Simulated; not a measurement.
# Mo2Te2Co2O, PBE +U: a self-consistent calculation at fixed positions

Program: an electronic-structure code (development build), plane waves with its own PAW datasets. The cell is a crystal's, with a point defect. It was generated, and needn't be a real material.

## Input

Lengths are in Å, energies in eV and positions fractional. Keys for the starting density, mixing and convergence are left out.

```yaml
crystal:
  lattice:
    - [5.539402, -0.087319, -0.02849]
    - [-0.084135, 5.223474, -0.016365]
    - [-0.048052, -0.028646, 9.186708]
  atoms:
    - { symbol: Mo, position: [0.999537, 0.984989, 0.549925] }
    - { symbol: Mo, position: [0.514896, 0.518466, 0.450422] }
    - { symbol: Te, position: [0.965327, 0.98444, 0.007498] }
    - { symbol: Te, position: [0.52578, 0.539668, 0.977524] }
    - { symbol: Co, position: [0.049088, 0.50395, 0.261238] }
    - { symbol: Co, position: [0.496947, 0.026217, 0.739964] }
    - { symbol: O, position: [0.006937, 0.570151, 0.792257] }
kpoints:
  mp_grid: { grid: [3, 4, 2], shift: [0.5, 0.5, 0.5] }
magnetization:
  spin_polarized: true
scf:
  occupations: { method: fermi_dirac }
hamiltonian:
  pseudopotentials: { kind: paw }
  xc: pbe
  hubbard:
    projectors: all-electron-ortho-atomic
    sites: [{ species: Co, l: d, u_eff: 4.1 }]
total_charge: -1
basis:
  ecutwfc: 420
```

## Result

- Free energy: -34666.2893 eV per cell, -4952.3270 eV per atom (its zero depends on the PAW datasets)
- Energy extrapolated to zero smearing: -34666.1891 eV per cell
- Valence electrons: 101
- k-points at the start of the run: 12
- Spin: collinear
- Total spin moment of the cell: about -1.3 μB

Electrons near each atom are the smooth valence density's integral over a sphere (radii in Å: Mo 1.40, Te 1.40, Co 1.39, O 0.95). The spheres may overlap, only waves up to 11 Å⁻¹ are summed, and the values aren't ionic charges. The spin moments are the program's own, from other spheres that don't overlap.

| Atom | Electrons | Spin moment, μB |
|---|---|---|
| Mo 1 | 12.06 | 3.66 |
| Mo 2 | 12.11 | -3.71 |
| Te 3 | 13.84 | -0.09 |
| Te 4 | 13.84 | -0.04 |
| Co 5 | 15.82 | -2.11 |
| Co 6 | 15.80 | 2.12 |
| O 7 | 5.23 | -0.97 |

Long-wave Fourier components of the smooth valence density, as its integral over the cell times exp(-iG·r), in electrons:

| h k l | d, Å | Re | Im |
|---|---|---|---|
| 0 0 1 | 9.186 | 4.43 | 7.13 |
| 1 0 0 | 5.537 | 4.80 | 0.93 |
| 0 1 0 | 5.221 | -4.90 | 7.12 |
| 1 0 -1 | 4.764 | 5.13 | 23.4 |
| 1 0 1 | 4.720 | -2.56 | -15.4 |
| 0 0 2 | 4.593 | 7.51 | 5.18 |
| 0 1 -1 | 4.552 | -0.94 | -25.6 |
| 0 1 1 | 4.527 | -0.44 | 31.2 |
| 1 -1 0 | 3.861 | 9.44 | 1.11 |
| 1 1 0 | 3.740 | 7.77 | 6.84 |
| 1 -1 -1 | 3.562 | -3.54 | 5.89 |
| 1 -1 1 | 3.556 | 13.0 | -1.53 |
| 1 0 -2 | 3.554 | -3.29 | 17.3 |
| 1 0 2 | 3.517 | -3.35 | 1.01 |

This state isn't known to be the ground state.
